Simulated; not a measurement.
# W2Bi4, a composed functional: a self-consistent calculation at fixed positions

Program: an electronic-structure code (development build), plane waves with its own PAW datasets. The cell is a known structure type with other elements put in, then strained and with its atoms displaced. It was generated, and needn't be a real material.

## Input

Lengths are in Å, energies in eV and positions fractional. Keys for the starting density, mixing and convergence are left out.

```yaml
crystal:
  lattice:
    - [-3.223078, 3.401792, 2.604842]
    - [3.289877, -3.499132, 2.796721]
    - [3.089839, 3.365893, -2.718632]
  atoms:
    - { symbol: W, position: [0.233524, 0.243589, 0.011557] }
    - { symbol: W, position: [0.723155, 0.735605, 0.001725] }
    - { symbol: Bi, position: [0.656106, 0.137504, 0.8058] }
    - { symbol: Bi, position: [0.143921, 0.337847, 0.491414] }
    - { symbol: Bi, position: [0.329372, 0.8314, 0.178029] }
    - { symbol: Bi, position: [0.837762, 0.643121, 0.501985] }
kpoints:
  mp_grid: { grid: [3, 3, 2], shift: [0, 0, 0] }
magnetization:
  spin_polarized: false
scf:
  occupations: { method: fermi_dirac, width: 0.0487 }
hamiltonian:
  pseudopotentials: { kind: paw }
  xc:
    exchange: pbe
    correlation: pbe
    exx: { coeff: 0.451, omega: 0.167 }
basis:
  ecutwfc: 420
```

## Result

The hybrid ran on the mesh above. Its free energy and density were then corrected to a 4×4×4 mesh, by adding the change that a PBE run showed between the two meshes.

- Free energy: -70380.4379 eV per cell, -11730.0730 eV per atom (its zero depends on the PAW datasets)
- Valence electrons: 88
- k-points at the start of the run: 10
- Spin: not polarised

Electrons near each atom are the smooth valence density's integral over a sphere (radii in Å: W 1.40, Bi 1.40). The spheres may overlap, only waves up to 11 Å⁻¹ are summed, and the values aren't ionic charges.

| Atom | Electrons |
|---|---|
| W 1 | 12.80 |
| W 2 | 12.77 |
| Bi 3 | 13.13 |
| Bi 4 | 13.21 |
| Bi 5 | 13.16 |
| Bi 6 | 13.16 |

Long-wave Fourier components of the smooth valence density, as its integral over the cell times exp(-iG·r), in electrons:

| h k l | d, Å | Re | Im |
|---|---|---|---|
| 1 -1 0 | 4.733 | 6.52 | 2.67 |
| 0 0 1 | 4.548 | 7.35 | -0.90 |
| 0 1 -1 | 4.290 | 1.61 | -0.03 |
| 0 1 0 | 4.168 | -0.59 | 0.41 |
| 1 0 0 | 4.150 | 0.47 | 0.10 |
| 1 0 -1 | 4.072 | 0.83 | -0.48 |
| 1 -1 1 | 3.380 | 3.18 | 0.41 |
| 1 -1 -1 | 3.187 | 3.85 | 2.53 |
| 1 1 -1 | 2.699 | 15.3 | -0.51 |
| 1 -2 1 | 2.695 | 20.1 | -1.21 |
| 1 -2 0 | 2.614 | -21.4 | 2.05 |
| 0 1 -2 | 2.601 | -21.0 | -0.03 |
| 2 -1 0 | 2.601 | 18.5 | 0.57 |
| 1 0 1 | 2.561 | -21.4 | -1.94 |

This state isn't known to be the ground state.
